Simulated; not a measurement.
# Ir5Eu2B4, r2SCAN: a self-consistent calculation at fixed positions

Program: an electronic-structure code (development build), plane waves with its own PAW datasets. The cell is a known structure type with other elements put in, then strained and with its atoms displaced. It was generated, and needn't be a real material.

## Input

Lengths are in Å, energies in eV and positions fractional. Keys for the starting density, mixing and convergence are left out.

```yaml
crystal:
  lattice:
    - [-5.60323, -0.021763, 0.006788]
    - [2.794489, 0.011868, 5.902946]
    - [2.821279, 5.096539, -0.002546]
  atoms:
    - { symbol: Ir, position: [0.295884, 0.496826, 0.51582] }
    - { symbol: Ir, position: [0.763033, 0.487169, 0.501553] }
    - { symbol: Ir, position: [0.010548, 0.006053, 0.478575] }
    - { symbol: Ir, position: [0.534296, 0.00319, 0.518882] }
    - { symbol: Ir, position: [0.464365, 0.006071, 0.994858] }
    - { symbol: Eu, position: [0.141427, 0.298043, 0.000569] }
    - { symbol: Eu, position: [0.870522, 0.711817, 0.993895] }
    - { symbol: B, position: [0.487801, 0.268267, 0.727652] }
    - { symbol: B, position: [0.76451, 0.251096, 0.312662] }
    - { symbol: B, position: [0.546695, 0.748607, 0.347297] }
    - { symbol: B, position: [0.190555, 0.723085, 0.640331] }
kpoints:
  mp_grid: { grid: [4, 3, 4], shift: [0.5, 0.5, 0.0] }
magnetization:
  spin_polarized: false
scf:
  occupations: { method: fermi_dirac }
  lower_state_search: standard
hamiltonian:
  pseudopotentials: { kind: paw }
  xc: r2scan
basis:
  ecutwfc: 500
```

## Result

- Free energy: -77922.3874 eV per cell, -7083.8534 eV per atom (its zero depends on the PAW datasets)
- Energy extrapolated to zero smearing: -77922.2743 eV per cell
- Valence electrons: 131
- k-points at the start of the run: 24
- Spin: not polarised

Electrons near each atom are the smooth valence density's integral over a sphere (radii in Å: Ir 1.40, Eu 1.40, B 1.15). The spheres may overlap, only waves up to 11 Å⁻¹ are summed, and the values aren't ionic charges.

| Atom | Electrons |
|---|---|
| Ir 1 | 16.37 |
| Ir 2 | 16.34 |
| Ir 3 | 16.07 |
| Ir 4 | 16.15 |
| Ir 5 | 16.15 |
| Eu 6 | 14.69 |
| Eu 7 | 14.69 |
| B 8 | 3.05 |
| B 9 | 3.02 |
| B 10 | 3.02 |
| B 11 | 2.96 |

Long-wave Fourier components of the smooth valence density, as its integral over the cell times exp(-iG·r), in electrons:

| h k l | d, Å | Re | Im |
|---|---|---|---|
| 0 1 0 | 5.906 | 6.46 | -2.67 |
| 0 0 1 | 5.085 | -18.6 | 2.28 |
| 1 0 -1 | 4.548 | 2.61 | -2.23 |
| 1 -1 -1 | 4.542 | -2.53 | -3.01 |
| 1 0 0 | 4.523 | -1.77 | -0.55 |
| 1 -1 0 | 4.516 | 0.14 | -2.10 |
| 0 1 1 | 3.854 | 6.13 | -1.29 |
| 0 1 -1 | 3.853 | 6.59 | 2.05 |
| 1 1 -1 | 3.078 | -26.9 | 1.49 |
| 1 -2 -1 | 3.072 | -26.3 | -2.65 |
| 1 1 0 | 3.071 | -22.3 | 0.95 |
| 1 -2 0 | 3.064 | -26.4 | -1.38 |
| 0 2 0 | 2.953 | 27.4 | 0.89 |
| 1 0 -2 | 2.827 | 5.91 | -5.19 |

This state isn't known to be the ground state.
